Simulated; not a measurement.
# IPb, a composed functional: a self-consistent calculation at fixed positions

Program: an electronic-structure code (development build), plane waves with its own PAW datasets. The cell is a known structure type with other elements put in, then strained and with its atoms displaced. It was generated, and needn't be a real material.

## Input

Lengths are in Å, energies in eV and positions fractional. Keys for the starting density, mixing and convergence are left out.

```yaml
crystal:
  lattice:
    - [4.297308, 0.003033, -0.031198]
    - [0.003033, 4.274192, 0.0036]
    - [-0.031198, 0.0036, 4.301049]
  atoms:
    - { symbol: I, position: [0.498494, 0.450073, 0.512501] }
    - { symbol: Pb, position: [0.013266, 0.008304, 0.967481] }
kpoints:
  mp_grid: { grid: [4, 4, 4], shift: [0.0, 0.5, 0.0] }
magnetization:
  spin_polarized: false
scf:
  occupations: { method: gaussian, width: 0.03 }
  lower_state_search: "off"
hamiltonian:
  pseudopotentials: { kind: paw }
  xc:
    exchange: { pbe: { weight: 1.0, kappa: 0.782, mu: 0.2587 } }
    correlation: pbe
basis:
  ecutwfc: 420
```

## Result

- Free energy: -19518.4397 eV per cell, -9759.2199 eV per atom (its zero depends on the PAW datasets)
- Energy extrapolated to zero smearing: -19518.4382 eV per cell
- Valence electrons: 31
- k-points at the start of the run: 32
- Spin: not polarised

Electrons near each atom are the smooth valence density's integral over a sphere (radii in Å: I 1.40, Pb 1.40). The spheres may overlap, only waves up to 11 Å⁻¹ are summed, and the values aren't ionic charges.

| Atom | Electrons |
|---|---|
| I 1 | 15.02 |
| Pb 2 | 11.79 |

Long-wave Fourier components of the smooth valence density, as its integral over the cell times exp(-iG·r), in electrons:

| h k l | d, Å | Re | Im |
|---|---|---|---|
| 0 0 1 | 4.301 | -3.20 | 3.01 |
| 1 0 0 | 4.297 | -3.07 | -0.94 |
| 0 1 0 | 4.274 | -2.43 | -4.49 |
| 1 0 -1 | 3.062 | 17.5 | -1.24 |
| 0 1 1 | 3.034 | 17.3 | 3.51 |
| 1 1 0 | 3.033 | 17.1 | 2.23 |
| 0 1 -1 | 3.029 | 16.6 | 2.00 |
| 1 -1 0 | 3.028 | 17.2 | -3.28 |
| 1 0 1 | 3.018 | 17.5 | 0.20 |
| 1 -1 -1 | 2.489 | -2.33 | 0.48 |
| 1 1 -1 | 2.489 | -2.06 | -5.28 |
| 1 1 1 | 2.468 | -2.13 | -1.60 |
| 1 -1 1 | 2.463 | -1.85 | 4.11 |
| 0 0 2 | 2.150 | 11.4 | 0.81 |

This state isn't known to be the ground state.
